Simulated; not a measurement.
# ScPt, PBE: a self-consistent calculation at fixed positions

Program: an electronic-structure code (development build), plane waves with its own PAW datasets. The cell matches entry 1537628 of the Crystallography Open Database, at 0.961 times its volume per atom.

## Input

Lengths are in Å, energies in eV and positions fractional. Keys for the starting density, mixing and convergence are left out.

```yaml
crystal:
  lattice:
    - [3.22658475, 0.0, 0.0]
    - [0.0, 3.22658475, 0.0]
    - [0.0, 0.0, 3.22658475]
  atoms:
    - { symbol: Sc, position: [0.5, 0.5, 0.5] }
    - { symbol: Pt, position: [0.0, 0.0, 0.0] }
kpoints:
  mp_grid: { grid: [6, 6, 6], shift: [0.0, 0.0, 0.0] }
magnetization:
  spin_polarized: false
scf:
  occupations: { method: fermi_dirac, width: 0.1027 }
hamiltonian:
  pseudopotentials: { kind: paw }
  xc: pbe
basis:
  ecutwfc: 420
```

## Result

- Free energy: -14661.2877 eV per cell, -7330.6439 eV per atom (its zero depends on the PAW datasets)
- Energy extrapolated to zero smearing: -14661.2789 eV per cell
- Valence electrons: 29
- k-points at the start of the run: 20
- Spin: not polarised

Electrons near each atom are the smooth valence density's integral over a sphere (radii in Å: Sc 1.40, Pt 1.40). The spheres may overlap, only waves up to 11 Å⁻¹ are summed, and the values aren't ionic charges.

| Atom | Electrons |
|---|---|
| Sc 1 | 9.77 |
| Pt 2 | 17.10 |

Long-wave Fourier components of the smooth valence density, as its integral over the cell times exp(-iG·r), in electrons:

| h k l | d, Å | Re | Im |
|---|---|---|---|
| 0 0 1 | 3.227 | 4.90 | 0.00 |
| 0 1 0 | 3.227 | 4.90 | 0.00 |
| 1 0 0 | 3.227 | 4.90 | 0.00 |
| 0 1 1 | 2.281 | 12.6 | 0.00 |
| 0 1 -1 | 2.281 | 12.6 | 0.00 |
| 1 0 1 | 2.281 | 12.6 | 0.00 |
| 1 0 -1 | 2.281 | 12.6 | 0.00 |
| 1 1 0 | 2.281 | 12.6 | 0.00 |
| 1 -1 0 | 2.281 | 12.6 | 0.00 |
| 1 1 1 | 1.863 | 1.82 | 0.00 |
| 1 1 -1 | 1.863 | 1.82 | 0.00 |
| 1 -1 1 | 1.863 | 1.82 | 0.00 |
| 1 -1 -1 | 1.863 | 1.82 | 0.00 |
| 0 0 2 | 1.613 | 6.83 | 0.00 |

This state isn't known to be the ground state.
